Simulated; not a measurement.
# S4K2Pd3, PBE: a self-consistent calculation at fixed positions

Program: an electronic-structure code (development build), plane waves with its own PAW datasets. The cell is a known structure type with other elements put in, at an estimated volume. It was generated, and needn't be a real material.

## Input

Lengths are in Å, energies in eV and positions fractional. Keys for the starting density, mixing and convergence are left out.

```yaml
crystal:
  lattice:
    - [3.005637, 0.0, 5.08631]
    - [3.006835, -6.718061, 0.0]
    - [3.008033, 0.0, -5.08631]
  atoms:
    - { symbol: S, position: [0.557, 0.214, 0.22] }
    - { symbol: S, position: [0.229, 0.214, 0.566] }
    - { symbol: S, position: [0.443, 0.786, 0.78] }
    - { symbol: S, position: [0.771, 0.786, 0.434] }
    - { symbol: K, position: [0.163, 0.674, 0.163] }
    - { symbol: K, position: [0.837, 0.326, 0.837] }
    - { symbol: Pd, position: [0.5, 0.0, 0.5] }
    - { symbol: Pd, position: [0.0, 0.0, 0.5] }
    - { symbol: Pd, position: [0.5, 0.0, 0.0] }
kpoints:
  mp_grid: { grid: [4, 3, 4], shift: [0.5, 0.5, 0.5] }
magnetization:
  spin_polarized: false
scf:
  occupations: { method: fermi_dirac }
  lower_state_search: "off"
hamiltonian:
  pseudopotentials: { kind: paw }
  xc: pbe
basis:
  ecutwfc: 420
```

## Result

- Free energy: -27607.7116 eV per cell, -3067.5235 eV per atom (its zero depends on the PAW datasets)
- Energy extrapolated to zero smearing: -27607.7112 eV per cell
- Valence electrons: 96
- k-points at the start of the run: 24
- Spin: not polarised

Electrons near each atom are the smooth valence density's integral over a sphere (radii in Å: S 1.32, K 1.40, Pd 1.40). The spheres may overlap, only waves up to 11 Å⁻¹ are summed, and the values aren't ionic charges.

| Atom | Electrons |
|---|---|
| S 1 | 5.70 |
| S 2 | 5.70 |
| S 3 | 5.70 |
| S 4 | 5.70 |
| K 5 | 7.81 |
| K 6 | 7.81 |
| Pd 7 | 17.92 |
| Pd 8 | 17.84 |
| Pd 9 | 17.96 |

Long-wave Fourier components of the smooth valence density, as the integral over the cell of the density times exp(-iG·r), in electrons:

| h k l | d, Å | Re | Im |
|---|---|---|---|
| 0 1 0 | 6.718 | 46.6 | 0.00 |
| 1 0 -1 | 5.086 | -10.8 | 0.00 |
| 0 0 1 | 4.831 | -14.3 | 0.00 |
| 0 1 1 | 4.831 | -14.3 | 0.00 |
| 1 0 0 | 4.830 | -15.0 | 0.00 |
| 1 1 0 | 4.830 | -15.0 | 0.00 |
| 1 1 -1 | 4.055 | -21.3 | 0.00 |
| 1 -1 -1 | 4.055 | -21.3 | 0.00 |
| 0 1 -1 | 3.387 | -21.1 | 0.00 |
| 0 2 1 | 3.387 | -21.1 | 0.00 |
| 1 2 0 | 3.387 | -20.8 | 0.00 |
| 1 -1 0 | 3.387 | -20.8 | 0.00 |
| 0 2 0 | 3.359 | 20.2 | 0.00 |
| 1 1 1 | 3.007 | 8.92 | 0.00 |

This state isn't known to be the ground state.
